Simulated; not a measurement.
# Ba2CoO6W, PBE: a self-consistent calculation at fixed positions

Program: an electronic-structure code (development build), plane waves with its own PAW datasets. The cell is strained, with displaced atoms. It was generated, and needn't be a real material.

## Input

Lengths are in Å, energies in eV and positions fractional. Keys for the starting density, mixing and convergence are left out.

```yaml
crystal:
  lattice:
    - [0.097489, 4.0078, 4.092603]
    - [4.03729, 0.008099, 4.181994]
    - [4.046878, 4.106779, -0.001489]
  atoms:
    - { symbol: Ba, position: [0.250945, 0.261324, 0.245128] }
    - { symbol: Ba, position: [0.762146, 0.740069, 0.733308] }
    - { symbol: Co, position: [0.023493, 0.00122, 0.994892], spin: 3.0 }
    - { symbol: O, position: [0.739131, 0.276482, 0.279629] }
    - { symbol: O, position: [0.283102, 0.753544, 0.271] }
    - { symbol: O, position: [0.277814, 0.719854, 0.749063] }
    - { symbol: O, position: [0.718719, 0.252814, 0.75846] }
    - { symbol: O, position: [0.24004, 0.262066, 0.735639] }
    - { symbol: O, position: [0.772247, 0.740868, 0.234071] }
    - { symbol: W, position: [0.507049, 0.48216, 0.504306], spin: 1.0 }
kpoints:
  mp_grid: { grid: [4, 4, 4], shift: [0.0, 0.5, 0.0] }
magnetization:
  spin_polarized: true
  magnetic_field: -133.45
scf:
  occupations: { method: cold, width: 0.0239 }
hamiltonian:
  pseudopotentials: { kind: paw }
  xc: pbe
basis:
  ecutwfc: 420
```

## Result

- Free energy: -30821.6101 eV per cell, -3082.1610 eV per atom (its zero depends on the PAW datasets)
- Energy extrapolated to zero smearing: -30821.6101 eV per cell
- Valence electrons: 87
- k-points at the start of the run: 32
- Spin: collinear
- Total spin moment of the cell: about -3.0 μB

Electrons near each atom are the smooth valence density's integral over a sphere (radii in Å: Ba 1.40, Co 1.39, O 0.95, W 1.40). The spheres may overlap, only waves up to 11 Å⁻¹ are summed, and the values aren't ionic charges. The spin moments are the program's own, from other spheres that don't overlap.

| Atom | Electrons | Spin moment, μB |
|---|---|---|
| Ba 1 | 7.42 | 0.00 |
| Ba 2 | 7.41 | 0.00 |
| Co 3 | 16.38 | -2.44 |
| O 4 | 5.88 | -0.04 |
| O 5 | 5.76 | -0.05 |
| O 6 | 5.74 | -0.07 |
| O 7 | 5.74 | -0.05 |
| O 8 | 5.72 | -0.07 |
| O 9 | 5.64 | -0.09 |
| W 10 | 13.83 | -0.01 |

Long-wave Fourier components of the smooth valence density, as its integral over the cell times exp(-iG·r), in electrons:

| h k l | d, Å | Re | Im |
|---|---|---|---|
| 0 0 1 | 4.730 | 2.57 | 0.88 |
| 1 1 1 | 4.729 | 1.27 | -1.51 |
| 0 1 0 | 4.713 | 1.07 | -1.14 |
| 1 0 0 | 4.578 | 2.41 | -1.70 |
| 1 1 0 | 4.136 | 22.7 | -1.23 |
| 1 0 1 | 4.051 | 23.1 | -2.48 |
| 0 1 1 | 3.992 | 23.4 | 0.97 |
| 0 1 -1 | 2.928 | 16.8 | 1.19 |
| 1 2 1 | 2.905 | 16.7 | -0.94 |
| 1 1 2 | 2.882 | 17.4 | 4.46 |
| 2 1 1 | 2.862 | 16.8 | -4.11 |
| 1 0 -1 | 2.841 | 16.2 | -1.36 |
| 1 -1 0 | 2.806 | 16.3 | -2.78 |
| 1 2 0 | 2.506 | 6.01 | -2.96 |

This state isn't known to be the ground state.
